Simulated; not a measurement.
# PdLi2O2, PBE: a self-consistent calculation at fixed positions

Program: an electronic-structure code (development build), plane waves with its own PAW datasets. The cell is a slab in vacuum. It was generated, and needn't be a real material.

## Input

Lengths are in Å, energies in eV and positions fractional. Keys for the starting density, mixing and convergence are left out.

```yaml
crystal:
  lattice:
    - [2.931456, 0.0, 0.0]
    - [-0.018108, 3.700604, 0.0]
    - [0.0, 0.0, 13.179076]
  atoms:
    - { symbol: Pd, position: [0.436499, 0.403712, 0.285478] }
    - { symbol: Li, position: [0.427197, 0.421333, 0.108871] }
    - { symbol: Li, position: [0.952248, 0.919808, 0.136577] }
    - { symbol: O, position: [0.962719, 0.421356, 0.187688] }
    - { symbol: O, position: [0.432145, 0.943697, 0.043901] }
kpoints:
  mp_grid: { grid: [6, 5, 1], shift: [0.0, 0.5, 0.0] }
magnetization:
  spin_polarized: false
scf:
  occupations: { method: fermi_dirac }
  lower_state_search: "off"
hamiltonian:
  pseudopotentials: { kind: paw }
  xc: pbe
basis:
  ecutwfc: 420
```

## Result

- Free energy: -8514.5836 eV per cell, -1702.9167 eV per atom (its zero depends on the PAW datasets)
- Energy extrapolated to zero smearing: -8514.5041 eV per cell
- Valence electrons: 36
- k-points at the start of the run: 16
- Spin: not polarised

Electrons near each atom are the smooth valence density's integral over a sphere (radii in Å: Pd 1.40, Li 1.40, O 0.95). The spheres may overlap, only waves up to 11 Å⁻¹ are summed, and the values aren't ionic charges.

| Atom | Electrons |
|---|---|
| Pd 1 | 17.44 |
| Li 2 | 4.45 |
| Li 3 | 3.94 |
| O 4 | 5.76 |
| O 5 | 5.42 |

Long-wave Fourier components of the smooth valence density, as its integral over the cell times exp(-iG·r), in electrons:

| h k l | d, Å | Re | Im |
|---|---|---|---|
| 0 0 1 | 13.179 | 8.32 | -28.1 |
| 0 0 2 | 6.590 | -13.6 | -5.07 |
| 0 0 3 | 4.393 | 4.73 | 6.35 |
| 0 1 0 | 3.701 | -10.5 | -8.08 |
| 0 1 1 | 3.563 | -3.78 | 15.1 |
| 0 1 -1 | 3.563 | 13.6 | -10.6 |
| 0 0 4 | 3.295 | 6.23 | -9.39 |
| 0 1 2 | 3.227 | 17.3 | 5.17 |
| 0 1 -2 | 3.227 | 12.8 | 12.6 |
| 1 0 0 | 2.931 | -10.2 | -5.56 |
| 1 0 1 | 2.861 | -3.99 | 6.36 |
| 1 0 -1 | 2.861 | 3.91 | -7.68 |
| 0 1 3 | 2.830 | 6.51 | -12.3 |
| 0 1 -3 | 2.830 | -6.56 | 9.68 |

This state isn't known to be the ground state.
